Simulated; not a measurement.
# Cd4Ni2Hg, ωPBEh: a self-consistent calculation at fixed positions

Program: an electronic-structure code (development build), plane waves with its own PAW datasets. The cell is a known structure type with other elements put in, at an estimated volume. It was generated, and needn't be a real material.

## Input

Lengths are in Å, energies in eV and positions fractional. Keys for the starting density, mixing and convergence are left out.

```yaml
crystal:
  lattice:
    - [0.0, 5.198561, 0.0]
    - [5.198561, 0.0, 0.0]
    - [2.599281, 2.599281, -5.223735]
  atoms:
    - { symbol: Cd, position: [0.4, 0.4, 0.74] }
    - { symbol: Cd, position: [0.6, 0.14, 0.26] }
    - { symbol: Cd, position: [0.86, 0.86, 0.74] }
    - { symbol: Cd, position: [0.14, 0.6, 0.26] }
    - { symbol: Ni, position: [0.75, 0.25, 0.5] }
    - { symbol: Ni, position: [0.25, 0.75, 0.5] }
    - { symbol: Hg, position: [0.0, 0.0, 0.0] }
kpoints:
  mp_grid: { grid: [2, 2, 2], shift: [0, 0, 0] }
magnetization:
  spin_polarized: false
scf:
  occupations: { method: fermi_dirac }
hamiltonian:
  pseudopotentials: { kind: paw }
  xc: wpbeh
basis:
  ecutwfc: 420
```

## Result

The hybrid ran on the mesh above. Its free energy and density were then corrected to a 4×4×4 mesh, by adding the change that a PBE run showed between the two meshes.

- Free energy: -58493.6315 eV per cell, -8356.2331 eV per atom (its zero depends on the PAW datasets)
- Valence electrons: 136
- k-points at the start of the run: 4
- Spin: not polarised

Electrons near each atom are the smooth valence density's integral over a sphere (radii in Å: Cd 1.40, Ni 1.38, Hg 1.40). The spheres may overlap, only waves up to 11 Å⁻¹ are summed, and the values aren't ionic charges.

| Atom | Electrons |
|---|---|
| Cd 1 | 19.16 |
| Cd 2 | 19.16 |
| Cd 3 | 19.16 |
| Cd 4 | 19.16 |
| Ni 5 | 18.30 |
| Ni 6 | 18.30 |
| Hg 7 | 19.07 |

Long-wave Fourier components of the smooth valence density, as its integral over the cell times exp(-iG·r), in electrons:

| h k l | d, Å | Re | Im |
|---|---|---|---|
| 0 0 1 | 5.224 | -20.2 | 0.00 |
| 0 1 0 | 4.654 | 10.5 | 0.00 |
| 0 1 1 | 4.654 | 10.5 | 0.00 |
| 1 0 0 | 4.654 | 10.5 | 0.00 |
| 1 0 1 | 4.654 | 10.5 | 0.00 |
| 1 -1 0 | 3.676 | -14.5 | 0.00 |
| 1 1 1 | 3.676 | -14.5 | 0.00 |
| 1 1 0 | 3.006 | 39.9 | 52.9 |
| 1 1 2 | 3.006 | 39.9 | -52.9 |
| 1 -1 1 | 3.006 | 39.9 | 52.9 |
| 1 -1 -1 | 3.006 | 39.9 | -52.9 |
| 0 1 2 | 2.893 | 17.2 | 0.00 |
| 0 1 -1 | 2.893 | 17.2 | 0.00 |
| 1 0 2 | 2.893 | 17.2 | 0.00 |

This state isn't known to be the ground state.
